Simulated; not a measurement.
# CoB3Ca2, r2SCAN: a self-consistent calculation at fixed positions

Program: an electronic-structure code (development build), plane waves with its own PAW datasets. The cell is a known structure type with other elements put in, at an estimated volume. It was generated, and needn't be a real material.

## Input

Lengths are in Å, energies in eV and positions fractional. Keys for the starting density, mixing and convergence are left out.

```yaml
crystal:
  lattice:
    - [2.381018, 2.245217, 0.0]
    - [2.381018, -2.245217, 0.0]
    - [1.512544, 0.0, -10.574764]
  atoms:
    - { symbol: Co, position: [0.702, 0.702, 0.495] }
    - { symbol: B, position: [0.183, 0.183, 0.503] }
    - { symbol: B, position: [0.837, 0.837, 0.323] }
    - { symbol: Ca, position: [0.312, 0.312, 0.273] }
    - { symbol: Ca, position: [0.182, 0.182, 0.719] }
    - { symbol: B, position: [0.718, 0.718, 0.662] }
kpoints:
  mp_grid: { grid: [6, 6, 2], shift: [0.0, 0.0, 0.5] }
magnetization:
  spin_polarized: false
scf:
  occupations: { method: fermi_dirac }
  lower_state_search: "off"
hamiltonian:
  pseudopotentials: { kind: paw }
  xc: r2scan
basis:
  ecutwfc: 500
```

## Result

- Free energy: -9236.9731 eV per cell, -1539.4955 eV per atom (its zero depends on the PAW datasets)
- Energy extrapolated to zero smearing: -9236.8960 eV per cell
- Valence electrons: 46
- k-points at the start of the run: 21
- Spin: not polarised

Electrons near each atom are the smooth valence density's integral over a sphere (radii in Å: Co 1.39, B 1.15, Ca 1.40). The spheres may overlap, only waves up to 11 Å⁻¹ are summed, and the values aren't ionic charges.

| Atom | Electrons |
|---|---|
| Co 1 | 17.33 |
| B 2 | 2.52 |
| B 3 | 2.90 |
| Ca 4 | 8.93 |
| Ca 5 | 8.93 |
| B 6 | 2.98 |

Long-wave Fourier components of the smooth valence density, as its integral over the cell times exp(-iG·r), in electrons:

| h k l | d, Å | Re | Im |
|---|---|---|---|
| 0 0 1 | 10.575 | -25.4 | -0.69 |
| 0 0 2 | 5.287 | -0.10 | -0.14 |
| 0 0 3 | 3.525 | -5.30 | -0.19 |
| 0 1 0 | 3.251 | -2.54 | 3.18 |
| 1 0 0 | 3.251 | -2.54 | 3.18 |
| 0 1 1 | 3.197 | 3.10 | -6.86 |
| 1 0 1 | 3.197 | 3.10 | -6.86 |
| 0 1 -1 | 3.026 | 2.77 | -13.9 |
| 1 0 -1 | 3.026 | 2.77 | -13.9 |
| 0 1 2 | 2.899 | -4.59 | 17.8 |
| 1 0 2 | 2.899 | -4.59 | 17.8 |
| 0 1 -2 | 2.656 | -2.51 | 18.9 |
| 1 0 -2 | 2.656 | -2.51 | 18.9 |
| 0 0 4 | 2.644 | 19.8 | 2.01 |

This state isn't known to be the ground state.
